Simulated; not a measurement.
# Zn8Th2, a composed functional: a self-consistent calculation at fixed positions

Program: an electronic-structure code (development build), plane waves with its own PAW datasets. The cell is strained, with displaced atoms. It was generated, and needn't be a real material.

## Input

Lengths are in Å, energies in eV and positions fractional. Keys for the starting density, mixing and convergence are left out.

```yaml
crystal:
  lattice:
    - [-2.279864, 6.680638, 5.318156]
    - [4.453263, 0.031788, -0.083253]
    - [2.34344, 2.204515, -5.264256]
  atoms:
    - { symbol: Zn, position: [0.372887, 0.238643, 0.877697] }
    - { symbol: Zn, position: [0.873492, 0.244868, 0.366219] }
    - { symbol: Zn, position: [0.123932, 0.75292, 0.620071] }
    - { symbol: Zn, position: [0.628228, 0.753987, 0.123409] }
    - { symbol: Zn, position: [0.186766, 0.377367, 0.432252] }
    - { symbol: Zn, position: [0.688786, 0.389711, 0.92888] }
    - { symbol: Zn, position: [0.310525, 0.616203, 0.074993] }
    - { symbol: Zn, position: [0.807612, 0.624116, 0.564737] }
    - { symbol: Th, position: [0.001854, 0.992957, 0.999313] }
    - { symbol: Th, position: [0.49929, 0.011775, 0.488379] }
kpoints:
  mp_grid: { grid: [3, 5, 4], shift: [0.0, 0.0, 0.0] }
magnetization:
  spin_polarized: false
scf:
  occupations: { method: fermi_dirac }
  lower_state_search: "off"
hamiltonian:
  pseudopotentials: { kind: paw }
  xc: { exchange: r2scan, correlation: pbe }
basis:
  ecutwfc: 500
```

## Result

- Free energy: -53087.5467 eV per cell, -5308.7547 eV per atom (its zero depends on the PAW datasets)
- Energy extrapolated to zero smearing: -53087.4654 eV per cell
- Valence electrons: 120
- k-points at the start of the run: 31
- Spin: not polarised

Electrons near each atom are the smooth valence density's integral over a sphere (radii in Å: Zn 1.40, Th 1.40). The spheres may overlap, only waves up to 11 Å⁻¹ are summed, and the values aren't ionic charges.

| Atom | Electrons |
|---|---|
| Zn 1 | 11.28 |
| Zn 2 | 11.30 |
| Zn 3 | 11.28 |
| Zn 4 | 11.29 |
| Zn 5 | 11.37 |
| Zn 6 | 11.36 |
| Zn 7 | 11.36 |
| Zn 8 | 11.35 |
| Th 9 | 8.27 |
| Th 10 | 8.28 |

Long-wave Fourier components of the smooth valence density, as the integral over the cell of the density times exp(-iG·r), in electrons:

| h k l | d, Å | Re | Im |
|---|---|---|---|
| 1 0 0 | 8.216 | 0.19 | 0.15 |
| 0 0 1 | 5.454 | 0.04 | -1.68 |
| 1 0 -1 | 5.233 | -23.8 | 0.09 |
| 1 -1 -1 | 4.153 | -16.8 | -0.96 |
| 2 0 0 | 4.108 | -16.8 | -0.66 |
| 1 0 1 | 4.070 | -16.1 | 0.21 |
| 0 1 0 | 4.040 | -15.3 | 0.18 |
| 0 1 1 | 3.952 | -0.40 | 0.13 |
| 1 -1 0 | 3.859 | 1.09 | -1.10 |
| 2 0 -1 | 3.806 | -0.99 | 0.71 |
| 2 -1 -1 | 3.501 | -0.26 | -0.40 |
| 1 1 0 | 3.430 | -0.95 | -0.07 |
| 1 1 1 | 3.167 | 7.98 | -1.25 |
| 2 -1 0 | 3.121 | 7.61 | 1.51 |

This state isn't known to be the ground state.
